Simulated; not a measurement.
# GeBaGaHMg2Sn2Ni4, a composed functional: a self-consistent calculation at fixed positions

Program: an electronic-structure code (development build), plane waves with its own PAW datasets. The cell is a stack of two films. It was generated, and needn't be a real material.

## Input

Lengths are in Å, energies in eV and positions fractional. Keys for the starting density, mixing and convergence are left out.

```yaml
crystal:
  lattice:
    - [4.19815, -0.00388, -0.001812]
    - [-0.005065, 5.500496, 0.000906]
    - [-0.003716, 0.001422, 8.596078]
  atoms:
    - { symbol: Ge, position: [0.953051, 0.808175, 0.067059] }
    - { symbol: Ba, position: [0.456737, 0.341741, 0.200291] }
    - { symbol: Ga, position: [0.94154, 0.899213, 0.327592] }
    - { symbol: H, position: [0.93544, 0.236592, 0.316945] }
    - { symbol: Mg, position: [0.403662, 0.27542, 0.572475] }
    - { symbol: Mg, position: [0.934051, 0.786395, 0.835389] }
    - { symbol: Sn, position: [0.415517, 0.795538, 0.575649] }
    - { symbol: Sn, position: [0.927121, 0.287839, 0.831589] }
    - { symbol: Ni, position: [0.955904, 0.053036, 0.56385], spin: 2.0 }
    - { symbol: Ni, position: [0.429368, 0.536119, 0.817739], spin: 2.0 }
    - { symbol: Ni, position: [0.921122, 0.539683, 0.565223], spin: 2.0 }
    - { symbol: Ni, position: [0.420337, 0.047203, 0.82257], spin: 2.0 }
kpoints:
  mp_grid: { grid: [4, 3, 2], shift: [0.5, 0.5, 0.5] }
magnetization:
  spin_polarized: true
scf:
  occupations: { method: fermi_dirac }
hamiltonian:
  pseudopotentials: { kind: paw }
  xc: { exchange: rpw86, correlation: pbe }
basis:
  ecutwfc: 420
```

## Result

- Free energy: -53640.8490 eV per cell, -4470.0708 eV per atom (its zero depends on the PAW datasets)
- Energy extrapolated to zero smearing: -53640.7594 eV per cell
- Valence electrons: 158
- k-points at the start of the run: 12
- Spin: collinear, with every site's spin moment under 0.01 μB

Electrons near each atom are the smooth valence density's integral over a sphere (radii in Å: Ge 1.40, Ba 1.40, Ga 1.40, H 0.66, Mg 1.40, Sn 1.40, Ni 1.38). The spheres may overlap, only waves up to 11 Å⁻¹ are summed, and the values aren't ionic charges.

| Atom | Electrons |
|---|---|
| Ge 1 | 13.15 |
| Ba 2 | 7.41 |
| Ga 3 | 12.32 |
| H 4 | 0.66 |
| Mg 5 | 9.61 |
| Mg 6 | 9.96 |
| Sn 7 | 12.69 |
| Sn 8 | 12.64 |
| Ni 9 | 18.08 |
| Ni 10 | 17.85 |
| Ni 11 | 17.74 |
| Ni 12 | 17.89 |

Long-wave Fourier components of the smooth valence density, as its integral over the cell times exp(-iG·r), in electrons:

| h k l | d, Å | Re | Im |
|---|---|---|---|
| 0 0 1 | 8.596 | -17.3 | 49.2 |
| 0 1 0 | 5.500 | 10.4 | 8.92 |
| 0 1 1 | 4.634 | 4.53 | -3.26 |
| 0 1 -1 | 4.633 | -9.55 | 10.6 |
| 0 0 2 | 4.298 | -0.02 | 0.20 |
| 1 0 0 | 4.198 | 18.3 | 1.45 |
| 1 0 -1 | 3.774 | -21.6 | 11.7 |
| 1 0 1 | 3.771 | -3.06 | -18.5 |
| 0 1 2 | 3.387 | 4.96 | 12.1 |
| 0 1 -2 | 3.386 | -1.59 | 3.39 |
| 1 -1 0 | 3.340 | 18.3 | -13.9 |
| 1 1 0 | 3.334 | 7.34 | 14.1 |
| 1 -1 -1 | 3.114 | 8.14 | 5.93 |
| 1 -1 1 | 3.112 | -4.27 | -19.5 |

This state isn't known to be the ground state.
